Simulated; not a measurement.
# Ga3Nb, PBE: a self-consistent calculation at fixed positions

Program: an electronic-structure code (development build), plane waves with its own PAW datasets. The cell is strained, with displaced atoms. It was generated, and needn't be a real material.

## Input

Lengths are in Å, energies in eV and positions fractional. Keys for the starting density, mixing and convergence are left out.

```yaml
crystal:
  lattice:
    - [0.006072, 3.77797, 0.107369]
    - [3.75238, 0.006072, -0.088155]
    - [1.980384, 1.768816, -4.234361]
  atoms:
    - { symbol: Ga, position: [0.441366, 0.569562, 0.990083] }
    - { symbol: Ga, position: [0.734215, 0.328047, 0.560324] }
    - { symbol: Ga, position: [0.297036, 0.806771, 0.460188] }
    - { symbol: Nb, position: [0.983002, 0.981775, 0.008116] }
kpoints:
  mp_grid: { grid: [5, 5, 4], shift: [0.0, 0.0, 0.5] }
magnetization:
  spin_polarized: false
scf:
  occupations: { method: fermi_dirac }
  lower_state_search: "off"
hamiltonian:
  pseudopotentials: { kind: paw }
  xc: pbe
basis:
  ecutwfc: 420
```

## Result

- Free energy: -15901.0633 eV per cell, -3975.2658 eV per atom (its zero depends on the PAW datasets)
- Energy extrapolated to zero smearing: -15901.0471 eV per cell
- Valence electrons: 52
- k-points at the start of the run: 50
- Spin: not polarised

Electrons near each atom are the smooth valence density's integral over a sphere (radii in Å: Ga 1.40, Nb 1.40). The spheres may overlap, only waves up to 11 Å⁻¹ are summed, and the values aren't ionic charges.

| Atom | Electrons |
|---|---|
| Ga 1 | 12.58 |
| Ga 2 | 12.45 |
| Ga 3 | 12.38 |
| Nb 4 | 11.67 |

Long-wave Fourier components of the smooth valence density, as its integral over the cell times exp(-iG·r), in electrons:

| h k l | d, Å | Re | Im |
|---|---|---|---|
| 0 0 1 | 4.235 | -0.37 | 1.48 |
| 1 0 0 | 3.523 | -5.00 | -2.32 |
| 0 1 1 | 3.490 | 5.31 | 0.72 |
| 1 0 1 | 3.375 | -3.28 | -3.23 |
| 0 1 0 | 3.370 | -2.27 | 5.54 |
| 1 1 1 | 2.667 | 0.44 | 10.2 |
| 1 -1 0 | 2.652 | -3.77 | 0.81 |
| 1 -1 -1 | 2.327 | 22.5 | 10.4 |
| 1 0 -1 | 2.326 | 4.92 | -1.87 |
| 0 1 2 | 2.309 | -11.1 | 7.66 |
| 1 1 0 | 2.264 | 25.1 | -7.04 |
| 1 1 2 | 2.250 | 22.6 | -7.09 |
| 0 1 -1 | 2.206 | -5.72 | 5.57 |
| 1 0 2 | 2.201 | 3.79 | -4.96 |

This state isn't known to be the ground state.
